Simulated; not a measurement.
# Ag2Se2Zr2, PBE: a self-consistent calculation at fixed positions

Program: an electronic-structure code (development build), plane waves with its own PAW datasets. The cell is a known structure type with other elements put in, at an estimated volume. It was generated, and needn't be a real material.

## Input

Lengths are in Å, energies in eV and positions fractional. Keys for the starting density, mixing and convergence are left out.

```yaml
crystal:
  lattice:
    - [4.100808, 0.0, 0.0]
    - [0.0, 4.100808, 0.0]
    - [0.0, 0.0, 6.886091]
  atoms:
    - { symbol: Ag, position: [0.0, 0.0, 0.0] }
    - { symbol: Ag, position: [0.5, 0.5, 0.0] }
    - { symbol: Se, position: [0.0, 0.5, 0.2158] }
    - { symbol: Se, position: [0.5, 0.0, 0.7842] }
    - { symbol: Zr, position: [0.0, 0.5, 0.6579] }
    - { symbol: Zr, position: [0.5, 0.0, 0.3421] }
kpoints:
  mp_grid: { grid: [5, 5, 3], shift: [0.0, 0.0, 0.0] }
magnetization:
  spin_polarized: false
scf:
  occupations: { method: fermi_dirac }
  lower_state_search: "off"
hamiltonian:
  pseudopotentials: { kind: paw }
  xc: pbe
basis:
  ecutwfc: 420
```

## Result

- Free energy: -34486.3830 eV per cell, -5747.7305 eV per atom (its zero depends on the PAW datasets)
- Energy extrapolated to zero smearing: -34486.2983 eV per cell
- Valence electrons: 94
- k-points at the start of the run: 12
- Spin: not polarised

Electrons near each atom are the smooth valence density's integral over a sphere (radii in Å: Ag 1.40, Se 1.40, Zr 1.40). The spheres may overlap, only waves up to 11 Å⁻¹ are summed, and the values aren't ionic charges.

| Atom | Electrons |
|---|---|
| Ag 1 | 18.49 |
| Ag 2 | 18.49 |
| Se 3 | 15.28 |
| Se 4 | 15.28 |
| Zr 5 | 9.90 |
| Zr 6 | 9.90 |

Long-wave Fourier components of the smooth valence density, as its integral over the cell times exp(-iG·r), in electrons:

| h k l | d, Å | Re | Im |
|---|---|---|---|
| 0 0 1 | 6.886 | 29.8 | 0.00 |
| 0 1 1 | 3.523 | 0.00 | 11.6 |
| 0 1 -1 | 3.523 | 0.00 | -11.6 |
| 1 0 1 | 3.523 | 0.00 | -11.6 |
| 1 0 -1 | 3.523 | 0.00 | 11.6 |
| 0 0 2 | 3.443 | 0.93 | 0.00 |
| 1 1 0 | 2.900 | -7.89 | 0.00 |
| 1 -1 0 | 2.900 | -7.89 | 0.00 |
| 1 1 1 | 2.672 | 24.2 | 0.00 |
| 1 1 -1 | 2.672 | 24.2 | 0.00 |
| 1 -1 1 | 2.672 | 24.2 | 0.00 |
| 1 -1 -1 | 2.672 | 24.2 | 0.00 |
| 0 1 2 | 2.637 | 0.00 | 17.3 |
| 0 1 -2 | 2.637 | 0.00 | -17.3 |

This state isn't known to be the ground state.
